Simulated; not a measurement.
# LiBa2OsO6, PBE: a self-consistent calculation at fixed positions

Program: an electronic-structure code (development build), plane waves with its own PAW datasets. The cell is strained, with displaced atoms. It was generated, and needn't be a real material.

## Input

Lengths are in Å, energies in eV and positions fractional. Keys for the starting density, mixing and convergence are left out.

```yaml
crystal:
  lattice:
    - [-0.063581, 3.986321, 3.915022]
    - [4.132888, -0.092761, 3.944202]
    - [4.069088, 3.951701, -0.028961]
  atoms:
    - { symbol: Li, position: [0.517933, 0.499683, 0.502458] }
    - { symbol: Ba, position: [0.269312, 0.25467, 0.252287] }
    - { symbol: Ba, position: [0.735563, 0.74129, 0.754932] }
    - { symbol: Os, position: [0.017291, 0.001382, 0.005777] }
    - { symbol: O, position: [0.767735, 0.207682, 0.226437] }
    - { symbol: O, position: [0.202016, 0.769416, 0.250605] }
    - { symbol: O, position: [0.220235, 0.767454, 0.788307] }
    - { symbol: O, position: [0.758287, 0.241021, 0.7823] }
    - { symbol: O, position: [0.251063, 0.227974, 0.759864] }
    - { symbol: O, position: [0.760426, 0.761892, 0.230727] }
kpoints:
  mp_grid: { grid: [4, 4, 4], shift: [0.0, 0.0, 0.5] }
magnetization:
  spin_polarized: false
scf:
  occupations: { method: fermi_dirac, width: 0.0429 }
  lower_state_search: "off"
hamiltonian:
  pseudopotentials: { kind: paw }
  xc: pbe
basis:
  ecutwfc: 420
```

## Result

- Free energy: -26897.6093 eV per cell, -2689.7609 eV per atom (its zero depends on the PAW datasets)
- Energy extrapolated to zero smearing: -26897.5916 eV per cell
- Valence electrons: 75
- k-points at the start of the run: 32
- Spin: not polarised

Electrons near each atom are the smooth valence density's integral over a sphere (radii in Å: Li 1.40, Ba 1.40, Os 1.40, O 0.95). The spheres may overlap, only waves up to 11 Å⁻¹ are summed, and the values aren't ionic charges.

| Atom | Electrons |
|---|---|
| Li 1 | 3.10 |
| Ba 2 | 7.42 |
| Ba 3 | 7.42 |
| Os 4 | 16.76 |
| O 5 | 5.81 |
| O 6 | 5.83 |
| O 7 | 5.73 |
| O 8 | 5.70 |
| O 9 | 5.75 |
| O 10 | 5.69 |

Long-wave Fourier components of the smooth valence density, as its integral over the cell times exp(-iG·r), in electrons:

| h k l | d, Å | Re | Im |
|---|---|---|---|
| 0 1 0 | 4.722 | 13.4 | 0.07 |
| 1 0 0 | 4.675 | 12.2 | -0.59 |
| 0 0 1 | 4.627 | 13.9 | -0.53 |
| 1 1 1 | 4.581 | 16.1 | -1.20 |
| 0 1 1 | 4.131 | 13.7 | -1.51 |
| 1 0 1 | 4.014 | 13.3 | -1.85 |
| 1 1 0 | 3.944 | 12.9 | 0.66 |
| 1 -1 0 | 2.925 | 8.86 | -2.86 |
| 1 0 -1 | 2.853 | 7.94 | 1.10 |
| 1 2 1 | 2.852 | 8.31 | -3.74 |
| 1 1 2 | 2.835 | 8.51 | -0.87 |
| 0 1 -1 | 2.834 | 7.79 | 0.94 |
| 2 1 1 | 2.793 | 7.33 | -2.71 |
| 0 2 1 | 2.499 | 3.12 | -0.83 |

This state isn't known to be the ground state.
